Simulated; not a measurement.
# CrSi3Y4Al2, PBE: a self-consistent calculation at fixed positions

Program: an electronic-structure code (development build), plane waves with its own PAW datasets. The cell is a crystal's, with a point defect. It was generated, and needn't be a real material.

## Input

Lengths are in Å, energies in eV and positions fractional. Keys for the starting density, mixing and convergence are left out.

```yaml
crystal:
  lattice:
    - [-4.260152, 2.803994, 5.961959]
    - [4.249007, -2.808667, 1.981584]
    - [4.248991, 2.806307, 1.978268]
  atoms:
    - { symbol: Cr, position: [0.260752, 0.95965, 0.295891] }
    - { symbol: Si, position: [0.741182, 0.437865, 0.31765] }
    - { symbol: Si, position: [0.272906, 0.553798, 0.724527] }
    - { symbol: Si, position: [0.753635, 0.077814, 0.717025] }
    - { symbol: "Y", position: [0.414857, 0.09279, 0.705188] }
    - { symbol: "Y", position: [0.894545, 0.6083, 0.699462] }
    - { symbol: "Y", position: [0.109752, 0.382121, 0.306898] }
    - { symbol: "Y", position: [0.613392, 0.900766, 0.288766] }
    - { symbol: Al, position: [0.039112, 0.043902, 0.986281] }
    - { symbol: Al, position: [0.532185, 0.527442, 0.987848] }
kpoints:
  mp_grid: { grid: [3, 4, 4], shift: [0.5, 0.0, 0.5] }
magnetization:
  spin_polarized: false
scf:
  occupations: { method: fermi_dirac }
  lower_state_search: "off"
hamiltonian:
  pseudopotentials: { kind: paw }
  xc: pbe
basis:
  ecutwfc: 420
```

## Result

- Free energy: -21757.7734 eV per cell, -2175.7773 eV per atom (its zero depends on the PAW datasets)
- Energy extrapolated to zero smearing: -21757.6129 eV per cell
- Valence electrons: 76
- k-points at the start of the run: 24
- Spin: not polarised

Electrons near each atom are the smooth valence density's integral over a sphere (radii in Å: Cr 1.40, Si 1.40, Y 1.40, Al 1.40). The spheres may overlap, only waves up to 11 Å⁻¹ are summed, and the values aren't ionic charges.

| Atom | Electrons |
|---|---|
| Cr 1 | 13.51 |
| Si 2 | 3.76 |
| Si 3 | 3.65 |
| Si 4 | 3.81 |
| Y 5 | 9.15 |
| Y 6 | 9.05 |
| Y 7 | 9.01 |
| Y 8 | 9.07 |
| Al 9 | 2.24 |
| Al 10 | 2.30 |

Long-wave Fourier components of the smooth valence density, as its integral over the cell times exp(-iG·r), in electrons:

| h k l | d, Å | Re | Im |
|---|---|---|---|
| 1 0 0 | 7.205 | -2.04 | -8.59 |
| 1 -1 0 | 4.686 | -11.1 | -8.22 |
| 0 0 1 | 4.686 | -11.4 | -8.40 |
| 0 1 1 | 4.608 | -0.56 | -9.34 |
| 0 1 0 | 4.428 | 9.87 | 1.41 |
| 1 0 1 | 4.423 | -9.74 | 2.31 |
| 1 -1 -1 | 4.252 | -4.10 | 2.14 |
| 2 0 0 | 3.603 | -6.94 | 0.08 |
| 1 1 1 | 3.595 | -6.18 | 1.17 |
| 1 0 -1 | 3.569 | 8.49 | 2.12 |
| 2 -1 0 | 3.567 | -5.32 | 3.19 |
| 1 1 0 | 3.244 | -17.9 | -8.63 |
| 2 0 1 | 3.241 | -16.9 | 9.36 |
| 2 -1 -1 | 3.130 | -1.68 | -10.4 |

This state isn't known to be the ground state.
